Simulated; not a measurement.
# Bi2TiI5, PBE: a self-consistent calculation at fixed positions

Program: an electronic-structure code (development build), plane waves with its own PAW datasets. The cell is a crystal's, with a point defect. It was generated, and needn't be a real material.

## Input

Lengths are in Å, energies in eV and positions fractional. Keys for the starting density, mixing and convergence are left out.

```yaml
crystal:
  lattice:
    - [3.716008, 6.215037, -0.008906]
    - [-3.774483, 6.248798, -0.059934]
    - [0.066378, -4.191131, 6.63723]
  atoms:
    - { symbol: Bi, position: [0.163299, 0.174065, 0.525964] }
    - { symbol: Bi, position: [0.846617, 0.852172, 0.489416] }
    - { symbol: Ti, position: [0.359255, 0.104282, 0.248379] }
    - { symbol: I, position: [0.691204, 0.440179, 0.171953] }
    - { symbol: I, position: [0.057399, 0.734689, 0.181991] }
    - { symbol: I, position: [0.624262, 0.909432, 0.759563] }
    - { symbol: I, position: [0.318137, 0.615973, 0.807706] }
    - { symbol: I, position: [0.899104, 0.293832, 0.768351] }
kpoints:
  mp_grid: { grid: [3, 3, 3], shift: [0.5, 0.5, 0.0] }
magnetization:
  spin_polarized: false
scf:
  occupations: { method: fermi_dirac }
  lower_state_search: "off"
hamiltonian:
  pseudopotentials: { kind: paw }
  xc: pbe
basis:
  ecutwfc: 420
```

## Result

- Free energy: -64855.0933 eV per cell, -8106.8867 eV per atom (its zero depends on the PAW datasets)
- Energy extrapolated to zero smearing: -64854.8983 eV per cell
- Valence electrons: 127
- k-points at the start of the run: 14
- Spin: not polarised

Electrons near each atom are the smooth valence density's integral over a sphere (radii in Å: Bi 1.40, Ti 1.40, I 1.40). The spheres may overlap, only waves up to 11 Å⁻¹ are summed, and the values aren't ionic charges.

| Atom | Electrons |
|---|---|
| Bi 1 | 12.73 |
| Bi 2 | 12.71 |
| Ti 3 | 10.41 |
| I 4 | 15.03 |
| I 5 | 15.06 |
| I 6 | 15.07 |
| I 7 | 15.05 |
| I 8 | 15.10 |

Long-wave Fourier components of the smooth valence density, as its integral over the cell times exp(-iG·r), in electrons:

| h k l | d, Å | Re | Im |
|---|---|---|---|
| 0 0 1 | 6.614 | -4.04 | 7.85 |
| 0 1 0 | 6.099 | 3.54 | 5.61 |
| 1 0 0 | 6.097 | 10.7 | 5.97 |
| 1 1 -1 | 5.964 | 12.5 | 0.00 |
| 0 1 -1 | 5.449 | -24.5 | 2.84 |
| 1 0 -1 | 5.359 | -6.71 | 6.45 |
| 1 1 0 | 5.251 | -1.99 | -2.43 |
| 1 0 1 | 3.931 | -13.0 | -3.04 |
| 1 1 -2 | 3.902 | -3.70 | 6.54 |
| 0 1 1 | 3.898 | -17.8 | 8.63 |
| 1 -1 0 | 3.745 | -2.11 | 0.46 |
| 1 2 -1 | 3.647 | -8.95 | 6.90 |
| 2 1 -1 | 3.619 | -27.4 | 0.05 |
| 0 1 -2 | 3.406 | 10.9 | -5.61 |

This state isn't known to be the ground state.
